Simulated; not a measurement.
# Sn2Lu2Ag2, r2SCAN: a self-consistent calculation at fixed positions

Program: an electronic-structure code (development build), plane waves with its own PAW datasets. The cell is a crystal's, with a point defect. It was generated, and needn't be a real material.

## Input

Lengths are in Å, energies in eV and positions fractional. Keys for the starting density, mixing and convergence are left out.

```yaml
crystal:
  lattice:
    - [4.701574, -0.096663, 0.036088]
    - [-2.4345, 3.962578, -0.11558]
    - [0.056308, -0.175728, 7.315678]
  atoms:
    - { symbol: Sn, position: [0.365051, 0.655891, 0.291377] }
    - { symbol: Sn, position: [0.690304, 0.354208, 0.80342] }
    - { symbol: Lu, position: [0.983562, 0.967814, 0.009166] }
    - { symbol: Ag, position: [0.958361, 0.956645, 0.491392] }
    - { symbol: Ag, position: [0.307381, 0.664549, 0.672547] }
    - { symbol: Lu, position: [0.659218, 0.297451, 0.183133] }
kpoints:
  mp_grid: { grid: [5, 5, 3], shift: [0.0, 0.0, 0.0] }
magnetization:
  spin_polarized: false
scf:
  occupations: { method: fermi_dirac }
  lower_state_search: "off"
hamiltonian:
  pseudopotentials: { kind: paw }
  xc: r2scan
basis:
  ecutwfc: 500
```

## Result

- Free energy: -56771.9090 eV per cell, -9461.9848 eV per atom (its zero depends on the PAW datasets)
- Energy extrapolated to zero smearing: -56771.8777 eV per cell
- Valence electrons: 116
- k-points at the start of the run: 38
- Spin: not polarised

Electrons near each atom are the smooth valence density's integral over a sphere (radii in Å: Sn 1.40, Lu 1.40, Ag 1.40). The spheres may overlap, only waves up to 11 Å⁻¹ are summed, and the values aren't ionic charges.

| Atom | Electrons |
|---|---|
| Sn 1 | 12.60 |
| Sn 2 | 12.49 |
| Lu 3 | 22.98 |
| Ag 4 | 17.99 |
| Ag 5 | 18.12 |
| Lu 6 | 23.25 |

Long-wave Fourier components of the smooth valence density, as the integral over the cell of the density times exp(-iG·r), in electrons:

| h k l | d, Å | Re | Im |
|---|---|---|---|
| 0 0 1 | 7.309 | 7.61 | -8.10 |
| 1 -1 0 | 4.102 | 4.71 | -4.44 |
| 1 0 0 | 3.955 | 7.65 | 10.4 |
| 0 1 0 | 3.908 | 8.39 | 2.29 |
| 0 0 2 | 3.654 | -3.34 | -16.0 |
| 1 -1 1 | 3.636 | -3.87 | -18.8 |
| 1 -1 -1 | 3.521 | 9.25 | -16.8 |
| 0 1 -1 | 3.518 | 17.4 | -13.9 |
| 1 0 -1 | 3.497 | -7.73 | 9.71 |
| 1 0 1 | 3.460 | 14.9 | 21.1 |
| 0 1 1 | 3.379 | -6.80 | -20.3 |
| 1 -1 2 | 2.781 | 42.7 | 10.1 |
| 0 1 -2 | 2.736 | 43.3 | 7.23 |
| 1 0 -2 | 2.701 | 42.1 | -3.90 |

This state isn't known to be the ground state.
